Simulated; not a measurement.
# DyMg, PBE: a self-consistent calculation at fixed positions

Program: an electronic-structure code (development build), plane waves with its own PAW datasets. The cell is a known structure type with other elements put in, at an estimated volume. It was generated, and needn't be a real material.

## Input

Lengths are in Å, energies in eV and positions fractional. Keys for the starting density, mixing and convergence are left out.

```yaml
crystal:
  lattice:
    - [3.731985, 0.0, 0.0]
    - [0.0, 3.731985, 0.0]
    - [0.0, 0.0, 3.731985]
  atoms:
    - { symbol: Dy, position: [0.5, 0.5, 0.5] }
    - { symbol: Mg, position: [0.0, 0.0, 0.0] }
kpoints:
  mp_grid: { grid: [5, 5, 5], shift: [0.5, 0.5, 0.5] }
magnetization:
  spin_polarized: false
scf:
  occupations: { method: cold, width: 0.0164 }
  lower_state_search: "off"
hamiltonian:
  pseudopotentials: { kind: paw }
  xc: pbe
basis:
  ecutwfc: 420
```

## Result

- Free energy: -12525.3303 eV per cell, -6262.6652 eV per atom (its zero depends on the PAW datasets)
- Energy extrapolated to zero smearing: -12525.3305 eV per cell
- Valence electrons: 30
- k-points at the start of the run: 10
- Spin: not polarised

Electrons near each atom are the smooth valence density's integral over a sphere (radii in Å: Dy 1.40, Mg 1.40). The spheres may overlap, only waves up to 11 Å⁻¹ are summed, and the values aren't ionic charges.

| Atom | Electrons |
|---|---|
| Dy 1 | 17.93 |
| Mg 2 | 9.03 |

Long-wave Fourier components of the smooth valence density, as its integral over the cell times exp(-iG·r), in electrons:

| h k l | d, Å | Re | Im |
|---|---|---|---|
| 0 0 1 | 3.732 | -6.67 | 0.00 |
| 0 1 0 | 3.732 | -6.67 | 0.00 |
| 1 0 0 | 3.732 | -6.67 | 0.00 |
| 0 1 1 | 2.639 | 18.2 | 0.00 |
| 0 1 -1 | 2.639 | 18.2 | 0.00 |
| 1 0 1 | 2.639 | 18.2 | 0.00 |
| 1 0 -1 | 2.639 | 18.2 | 0.00 |
| 1 1 0 | 2.639 | 18.2 | 0.00 |
| 1 -1 0 | 2.639 | 18.2 | 0.00 |
| 1 1 1 | 2.155 | -3.60 | 0.00 |
| 1 1 -1 | 2.155 | -3.60 | 0.00 |
| 1 -1 1 | 2.155 | -3.60 | 0.00 |
| 1 -1 -1 | 2.155 | -3.60 | 0.00 |
| 0 0 2 | 1.866 | 13.5 | 0.00 |

A later search on this cell and these settings reached a state 7.5 meV per atom lower, so the state above isn't the ground state.
